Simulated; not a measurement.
# Fe4Sb4S3Au, r2SCAN: a self-consistent calculation at fixed positions

Program: an electronic-structure code (development build), plane waves with its own PAW datasets. The cell is a crystal's, with a point defect. It was generated, and needn't be a real material.

## Input

Lengths are in Å, energies in eV and positions fractional. Keys for the starting density, mixing and convergence are left out.

```yaml
crystal:
  lattice:
    - [5.713173, 0.203656, -0.024746]
    - [0.200612, 5.702898, -0.031502]
    - [2.129283, 0.047095, 5.356724]
  atoms:
    - { symbol: Fe, position: [0.709703, 0.982047, 0.285669] }
    - { symbol: Fe, position: [0.294436, 0.458899, 0.23329] }
    - { symbol: Fe, position: [0.308419, 0.987685, 0.715066] }
    - { symbol: Fe, position: [0.7239, 0.472162, 0.747377] }
    - { symbol: Sb, position: [0.201511, 0.123241, 0.102181] }
    - { symbol: Sb, position: [0.863248, 0.635433, 0.359277] }
    - { symbol: Sb, position: [0.830559, 0.846331, 0.876036] }
    - { symbol: Sb, position: [0.127963, 0.351824, 0.663964] }
    - { symbol: S, position: [0.591835, 0.166831, 0.67688] }
    - { symbol: S, position: [0.356336, 0.643537, 0.818206] }
    - { symbol: Au, position: [0.378549, 0.845125, 0.297161] }
    - { symbol: S, position: [0.659645, 0.31768, 0.159889] }
kpoints:
  mp_grid: { grid: [4, 3, 4], shift: [0.0, 0.5, 0.5] }
magnetization:
  spin_polarized: false
scf:
  occupations: { method: fermi_dirac, width: 0.0302 }
  lower_state_search: "off"
hamiltonian:
  pseudopotentials: { kind: paw }
  xc: r2scan
basis:
  ecutwfc: 500
```

## Result

- Free energy: -59811.7719 eV per cell, -4984.3143 eV per atom (its zero depends on the PAW datasets)
- Energy extrapolated to zero smearing: -59811.7615 eV per cell
- Valence electrons: 161
- k-points at the start of the run: 24
- Spin: not polarised

Electrons near each atom are the smooth valence density's integral over a sphere (radii in Å: Fe 1.40, Sb 1.40, S 1.32, Au 1.40). The spheres may overlap, only waves up to 11 Å⁻¹ are summed, and the values aren't ionic charges.

| Atom | Electrons |
|---|---|
| Fe 1 | 17.38 |
| Fe 2 | 16.84 |
| Fe 3 | 17.39 |
| Fe 4 | 17.10 |
| Sb 5 | 13.81 |
| Sb 6 | 13.61 |
| Sb 7 | 13.39 |
| Sb 8 | 13.63 |
| S 9 | 6.12 |
| S 10 | 5.77 |
| Au 11 | 18.65 |
| S 12 | 5.81 |

Long-wave Fourier components of the smooth valence density, as its integral over the cell times exp(-iG·r), in electrons:

| h k l | d, Å | Re | Im |
|---|---|---|---|
| 0 1 0 | 5.692 | 7.64 | 6.30 |
| 0 0 1 | 5.366 | -3.00 | -8.63 |
| 1 0 0 | 5.309 | -9.38 | -7.98 |
| 1 0 1 | 4.737 | -5.43 | 7.87 |
| 1 1 0 | 4.025 | -25.2 | -10.9 |
| 0 1 -1 | 3.925 | -4.30 | 3.48 |
| 0 1 1 | 3.884 | 17.4 | -11.1 |
| 1 -1 0 | 3.754 | 2.55 | -2.89 |
| 1 1 1 | 3.739 | 31.2 | 6.17 |
| 1 -1 1 | 3.550 | 44.1 | 1.44 |
| 1 0 -1 | 3.230 | 8.03 | -10.3 |
| 1 1 -1 | 2.870 | -13.9 | 1.79 |
| 1 0 2 | 2.850 | -11.9 | 4.84 |
| 0 2 0 | 2.846 | 28.6 | 20.7 |

This state isn't known to be the ground state.
